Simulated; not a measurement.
# Mo4Li4O8, r2SCAN: a self-consistent calculation at fixed positions

Program: an electronic-structure code (development build), plane waves with its own PAW datasets. The cell is a known structure type with other elements put in, at an estimated volume. It was generated, and needn't be a real material.

## Input

Lengths are in Å, energies in eV and positions fractional. Keys for the starting density, mixing and convergence are left out.

```yaml
crystal:
  lattice:
    - [3.211711, 4.715841, 0.0]
    - [-2.729282, 4.715841, 0.0]
    - [0.086551, 0.200627, 5.328165]
  atoms:
    - { symbol: Mo, position: [0.506, 0.2282, 0.5138] }
    - { symbol: Mo, position: [0.494, 0.7718, 0.4862] }
    - { symbol: Li, position: [0.03, 0.7181, 0.013] }
    - { symbol: Li, position: [0.97, 0.2819, 0.987] }
    - { symbol: Mo, position: [0.9187, 0.8064, 0.4977] }
    - { symbol: Mo, position: [0.0813, 0.1936, 0.5023] }
    - { symbol: O, position: [0.1033, 0.4336, 0.7569] }
    - { symbol: O, position: [0.8967, 0.5664, 0.2431] }
    - { symbol: O, position: [0.6638, 0.899, 0.7863] }
    - { symbol: O, position: [0.3362, 0.101, 0.2137] }
    - { symbol: O, position: [0.1349, 0.8809, 0.771] }
    - { symbol: O, position: [0.8651, 0.1191, 0.229] }
    - { symbol: O, position: [0.6979, 0.3757, 0.7441] }
    - { symbol: O, position: [0.3021, 0.6243, 0.2559] }
    - { symbol: Li, position: [0.537, 0.1986, 0.009] }
    - { symbol: Li, position: [0.463, 0.8014, 0.991] }
kpoints:
  mp_grid: { grid: [4, 4, 4], shift: [0.0, 0.0, 0.5] }
magnetization:
  spin_polarized: false
scf:
  occupations: { method: gaussian, width: 0.0249 }
  lower_state_search: "off"
hamiltonian:
  pseudopotentials: { kind: paw }
  xc: r2scan
basis:
  ecutwfc: 500
```

## Result

- Free energy: -25247.0346 eV per cell, -1577.9397 eV per atom (its zero depends on the PAW datasets)
- Energy extrapolated to zero smearing: -25247.0346 eV per cell
- Valence electrons: 116
- k-points at the start of the run: 32
- Spin: not polarised

Electrons near each atom are the smooth valence density's integral over a sphere (radii in Å: Mo 1.40, Li 1.40, O 0.95). The spheres may overlap, only waves up to 11 Å⁻¹ are summed, and the values aren't ionic charges.

| Atom | Electrons |
|---|---|
| Mo 1 | 13.04 |
| Mo 2 | 13.04 |
| Li 3 | 4.60 |
| Li 4 | 4.60 |
| Mo 5 | 13.36 |
| Mo 6 | 13.36 |
| O 7 | 5.76 |
| O 8 | 5.76 |
| O 9 | 5.81 |
| O 10 | 5.81 |
| O 11 | 5.73 |
| O 12 | 5.73 |
| O 13 | 5.70 |
| O 14 | 5.70 |
| Li 15 | 3.97 |
| Li 16 | 3.97 |

Long-wave Fourier components of the smooth valence density, as the integral over the cell of the density times exp(-iG·r), in electrons:

| h k l | d, Å | Re | Im |
|---|---|---|---|
| 0 0 1 | 5.328 | -31.1 | 0.00 |
| 1 0 0 | 5.139 | 4.05 | 0.00 |
| 0 1 0 | 4.910 | 10.2 | 0.00 |
| 1 1 0 | 4.713 | -6.02 | 0.00 |
| 1 0 1 | 3.761 | -1.57 | 0.00 |
| 1 0 -1 | 3.640 | 6.86 | 0.00 |
| 0 1 1 | 3.625 | -5.41 | 0.00 |
| 1 1 1 | 3.598 | 1.55 | 0.00 |
| 0 1 -1 | 3.597 | -6.49 | 0.00 |
| 1 1 -1 | 3.466 | 3.97 | 0.00 |
| 1 -1 0 | 2.966 | -2.23 | 0.00 |
| 2 1 0 | 2.836 | -5.85 | 0.00 |
| 1 2 0 | 2.720 | -1.57 | 0.00 |
| 0 0 2 | 2.664 | 2.44 | 0.00 |

This state isn't known to be the ground state.
